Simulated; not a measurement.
# Bi2As2O8, r2SCAN: a self-consistent calculation at fixed positions

Program: an electronic-structure code (development build), plane waves with its own PAW datasets. The cell is a slab in vacuum. It was generated, and needn't be a real material.

## Input

Lengths are in Å, energies in eV and positions fractional. Keys for the starting density, mixing and convergence are left out.

```yaml
crystal:
  lattice:
    - [6.854671, 0.0, 0.0]
    - [1.726515, -4.717002, 0.0]
    - [0.0, 0.0, 16.336795]
  atoms:
    - { symbol: Bi, position: [0.043847, 0.491788, 0.017806] }
    - { symbol: Bi, position: [0.806459, 0.548201, 0.246202] }
    - { symbol: As, position: [0.210905, 0.847856, 0.176701] }
    - { symbol: As, position: [0.599876, 0.223569, 0.107911] }
    - { symbol: O, position: [0.121996, 0.149879, 0.252818] }
    - { symbol: O, position: [0.558858, 0.032619, 0.19761] }
    - { symbol: O, position: [0.029473, 0.77086, 0.164154] }
    - { symbol: O, position: [0.412216, 0.444832, 0.05347] }
    - { symbol: O, position: [0.705745, 0.944814, 0.036888] }
    - { symbol: O, position: [0.284338, 0.059169, 0.095586] }
    - { symbol: O, position: [0.818883, 0.270528, 0.132243] }
    - { symbol: O, position: [0.397201, 0.680349, 0.216648] }
kpoints:
  mp_grid: { grid: [3, 4, 1], shift: [0.0, 0.5, 0.0] }
magnetization:
  spin_polarized: false
scf:
  occupations: { method: cold, width: 0.1338 }
  lower_state_search: "off"
hamiltonian:
  pseudopotentials: { kind: paw }
  xc: r2scan
basis:
  ecutwfc: 500
```

## Result

- Free energy: -39083.6389 eV per cell, -3256.9699 eV per atom (its zero depends on the PAW datasets)
- Energy extrapolated to zero smearing: -39083.6389 eV per cell
- Valence electrons: 108
- k-points at the start of the run: 6
- Spin: not polarised

Electrons near each atom are the smooth valence density's integral over a sphere (radii in Å: Bi 1.40, As 1.40, O 0.95). The spheres may overlap, only waves up to 11 Å⁻¹ are summed, and the values aren't ionic charges.

| Atom | Electrons |
|---|---|
| Bi 1 | 12.31 |
| Bi 2 | 12.38 |
| As 3 | 18.34 |
| As 4 | 16.45 |
| O 5 | 5.59 |
| O 6 | 5.59 |
| O 7 | 6.18 |
| O 8 | 5.78 |
| O 9 | 5.63 |
| O 10 | 5.55 |
| O 11 | 5.80 |
| O 12 | 6.22 |

Long-wave Fourier components of the smooth valence density, as its integral over the cell times exp(-iG·r), in electrons:

| h k l | d, Å | Re | Im |
|---|---|---|---|
| 0 0 1 | 16.337 | 59.3 | -72.3 |
| 0 0 2 | 8.168 | -13.0 | -56.7 |
| 1 0 0 | 6.437 | 3.00 | -1.28 |
| 1 0 1 | 5.989 | -1.76 | -1.89 |
| 1 0 -1 | 5.989 | 0.39 | -1.33 |
| 0 0 3 | 5.446 | -19.4 | -5.25 |
| 1 0 2 | 5.056 | -4.43 | 8.71 |
| 1 0 -2 | 5.056 | 1.42 | -6.11 |
| 0 1 0 | 4.717 | -0.59 | -1.97 |
| 1 1 0 | 4.641 | 2.35 | 1.70 |
| 0 1 1 | 4.532 | 2.36 | -11.4 |
| 0 1 -1 | 4.532 | -3.77 | -2.30 |
| 1 1 1 | 4.464 | -8.54 | 5.59 |
| 1 1 -1 | 4.464 | 7.90 | 22.9 |

This state isn't known to be the ground state.
